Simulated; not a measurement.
# Pd, PBE: a self-consistent calculation at fixed positions

Program: an electronic-structure code (development build), plane waves with its own PAW datasets. The system is an isolated atom, molecule or cluster in a periodic box.

## Input

Lengths are in Å, energies in eV and positions fractional. Keys for the starting density, mixing and convergence are left out.

```yaml
crystal:
  lattice:
    - [5.637635, 0.0, 0.0]
    - [0.0, 5.890212, 0.0]
    - [0.0, 0.0, 9.299105]
  atoms:
    - { symbol: Pd, position: [0.134023, 0.605947, 0.847143] }
kpoints:
  mp_grid: { grid: [1, 1, 1], shift: [0.0, 0.0, 0.0] }
magnetization:
  spin_polarized: false
scf:
  occupations: { method: fermi_dirac }
  lower_state_search: "off"
hamiltonian:
  pseudopotentials: { kind: paw }
  xc: pbe
basis:
  ecutwfc: 420
```

## Result

- Free energy: -6969.2408 eV per cell, -6969.2408 eV per atom (its zero depends on the PAW datasets)
- Energy extrapolated to zero smearing: -6969.1693 eV per cell
- Valence electrons: 18
- k-points at the start of the run: 1
- Spin: not polarised

Electrons near each atom are the smooth valence density's integral over a sphere (radii in Å: Pd 1.40). The spheres may overlap, only waves up to 11 Å⁻¹ are summed, and the values aren't ionic charges.

| Atom | Electrons |
|---|---|
| Pd 1 | 16.94 |

Long-wave Fourier components of the smooth valence density, as its integral over the cell times exp(-iG·r), in electrons:

| h k l | d, Å | Re | Im |
|---|---|---|---|
| 0 0 1 | 9.299 | 9.82 | 14.0 |
| 0 1 0 | 5.890 | -12.5 | 9.84 |
| 1 0 0 | 5.638 | 10.5 | -11.8 |
| 0 1 1 | 4.976 | -14.6 | -4.43 |
| 0 1 -1 | 4.976 | 0.84 | 15.2 |
| 1 0 1 | 4.821 | 15.0 | 1.78 |
| 1 0 -1 | 4.821 | -3.46 | -14.7 |
| 0 0 2 | 4.650 | -5.13 | 14.0 |
| 1 1 0 | 4.073 | -0.89 | 14.1 |
| 1 -1 0 | 4.073 | -13.9 | 2.47 |
| 1 1 1 | 3.731 | -11.5 | 7.04 |
| 1 1 -1 | 3.731 | 10.6 | 8.44 |
| 1 -1 1 | 3.731 | -9.58 | -9.55 |
| 1 -1 -1 | 3.731 | -5.69 | 12.3 |

This state isn't known to be the ground state.
